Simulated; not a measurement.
# Ni4Hf2, r2SCAN +U: a self-consistent calculation at fixed positions

Program: an electronic-structure code (development build), plane waves with its own PAW datasets. The cell is strained, with displaced atoms. It was generated, and needn't be a real material.

## Input

Lengths are in Å, energies in eV and positions fractional. Keys for the starting density, mixing and convergence are left out.

```yaml
crystal:
  lattice:
    - [-0.045179, 3.44535, 3.30082]
    - [3.492835, -0.111877, 3.367518]
    - [3.483856, 3.50307, -0.102899]
  atoms:
    - { symbol: Ni, position: [0.617284, 0.615433, 0.63883] }
    - { symbol: Ni, position: [0.118217, 0.61957, 0.637023] }
    - { symbol: Ni, position: [0.631718, 0.619399, 0.12336] }
    - { symbol: Ni, position: [0.625605, 0.121294, 0.629694] }
    - { symbol: Hf, position: [0.996661, 0.00412, 0.006489] }
    - { symbol: Hf, position: [0.253623, 0.258678, 0.25344] }
kpoints:
  mp_grid: { grid: [5, 5, 5], shift: [0.0, 0.5, 0.5] }
magnetization:
  spin_polarized: false
scf:
  occupations: { method: fermi_dirac, width: 0.0151 }
  lower_state_search: "off"
hamiltonian:
  pseudopotentials: { kind: paw }
  xc: r2scan
  hubbard:
    projectors: all-electron-ortho-atomic
    sites: [{ species: Hf, l: d, u_eff: 1.22 }]
basis:
  ecutwfc: 500
```

## Result

- Free energy: -54847.1730 eV per cell, -9141.1955 eV per atom (its zero depends on the PAW datasets)
- Energy extrapolated to zero smearing: -54847.1715 eV per cell
- Valence electrons: 124
- k-points at the start of the run: 63
- Spin: not polarised

Electrons near each atom are the smooth valence density's integral over a sphere (radii in Å: Ni 1.38, Hf 1.40). The spheres may overlap, only waves up to 11 Å⁻¹ are summed, and the values aren't ionic charges.

| Atom | Electrons |
|---|---|
| Ni 1 | 18.03 |
| Ni 2 | 18.00 |
| Ni 3 | 18.01 |
| Ni 4 | 18.00 |
| Hf 5 | 23.89 |
| Hf 6 | 23.91 |

Eigenvalues of the Hubbard occupation matrices (for one spin):

- Hf 5 5d: 0.29 0.29 0.30 0.34 0.34
- Hf 6 5d: 0.29 0.29 0.31 0.34 0.34

Long-wave Fourier components of the smooth valence density, as its integral over the cell times exp(-iG·r), in electrons:

| h k l | d, Å | Re | Im |
|---|---|---|---|
| 0 1 0 | 4.082 | -3.54 | -0.41 |
| 0 0 1 | 4.071 | 0.52 | 2.59 |
| 1 0 0 | 3.978 | -1.37 | 2.19 |
| 1 1 1 | 3.910 | 0.30 | -2.11 |
| 1 0 1 | 3.527 | -0.08 | 0.47 |
| 0 1 1 | 3.510 | -1.56 | 0.18 |
| 1 1 0 | 3.382 | 0.14 | 1.40 |
| 1 -1 0 | 2.508 | 30.2 | 0.33 |
| 0 1 -1 | 2.503 | 30.0 | 1.92 |
| 1 1 2 | 2.469 | 29.7 | -3.84 |
| 1 0 -1 | 2.449 | 29.6 | 2.06 |
| 1 2 1 | 2.422 | 29.2 | -3.56 |
| 2 1 1 | 2.383 | 28.9 | -4.11 |
| 1 -1 1 | 2.155 | 28.3 | -29.5 |

This state isn't known to be the ground state.
